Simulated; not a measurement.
# Tl2Bi2S4, r2SCAN: a self-consistent calculation at fixed positions

Program: an electronic-structure code (development build), plane waves with its own PAW datasets. The cell is strained, with displaced atoms. It was generated, and needn't be a real material.

## Input

Lengths are in Å, energies in eV and positions fractional. Keys for the starting density, mixing and convergence are left out.

```yaml
crystal:
  lattice:
    - [6.217163, 3.516056, -0.065895]
    - [-2.080788, 3.530606, -0.057918]
    - [2.065302, 1.049123, 7.187721]
  atoms:
    - { symbol: Tl, position: [0.006987, 0.456414, 0.530457] }
    - { symbol: Tl, position: [0.505476, 0.941598, 0.492723] }
    - { symbol: Bi, position: [0.025295, 0.097001, 0.024063] }
    - { symbol: Bi, position: [0.478853, 0.395411, 0.03996] }
    - { symbol: S, position: [0.203043, 0.587214, 0.814134] }
    - { symbol: S, position: [0.727633, 0.920127, 0.791666] }
    - { symbol: S, position: [0.256907, 0.070103, 0.241125] }
    - { symbol: S, position: [0.796259, 0.467632, 0.223137] }
kpoints:
  mp_grid: { grid: [3, 5, 3], shift: [0.0, 0.0, 0.5] }
magnetization:
  spin_polarized: false
scf:
  occupations: { method: fermi_dirac, width: 0.0197 }
  lower_state_search: "off"
hamiltonian:
  pseudopotentials: { kind: paw }
  xc: r2scan
basis:
  ecutwfc: 500
```

## Result

- Free energy: -51363.9562 eV per cell, -6420.4945 eV per atom (its zero depends on the PAW datasets)
- Energy extrapolated to zero smearing: -51363.9562 eV per cell
- Valence electrons: 80
- k-points at the start of the run: 23
- Spin: not polarised

Electrons near each atom are the smooth valence density's integral over a sphere (radii in Å: Tl 1.40, Bi 1.40, S 1.32). The spheres may overlap, only waves up to 11 Å⁻¹ are summed, and the values aren't ionic charges.

| Atom | Electrons |
|---|---|
| Tl 1 | 11.22 |
| Tl 2 | 11.18 |
| Bi 3 | 12.81 |
| Bi 4 | 12.78 |
| S 5 | 5.31 |
| S 6 | 5.17 |
| S 7 | 5.53 |
| S 8 | 5.38 |

Long-wave Fourier components of the smooth valence density, as the integral over the cell of the density times exp(-iG·r), in electrons:

| h k l | d, Å | Re | Im |
|---|---|---|---|
| 0 0 1 | 7.207 | 7.57 | -3.96 |
| 1 0 0 | 6.819 | 1.99 | -3.75 |
| 1 0 1 | 5.907 | -0.24 | -0.27 |
| 1 0 -1 | 4.349 | 1.86 | -5.71 |
| 0 1 0 | 4.096 | -0.26 | -9.73 |
| 1 0 2 | 3.668 | -0.74 | -4.92 |
| 0 1 -1 | 3.606 | 6.82 | -9.71 |
| 0 0 2 | 3.603 | 20.7 | -6.81 |
| 1 -1 0 | 3.525 | -0.67 | 4.42 |
| 0 1 1 | 3.518 | -7.14 | -11.0 |
| 2 0 1 | 3.512 | 3.57 | -1.77 |
| 1 1 0 | 3.498 | -5.51 | -4.67 |
| 1 -1 1 | 3.416 | 17.6 | -10.0 |
| 2 0 0 | 3.409 | 20.9 | -2.27 |

This state isn't known to be the ground state.
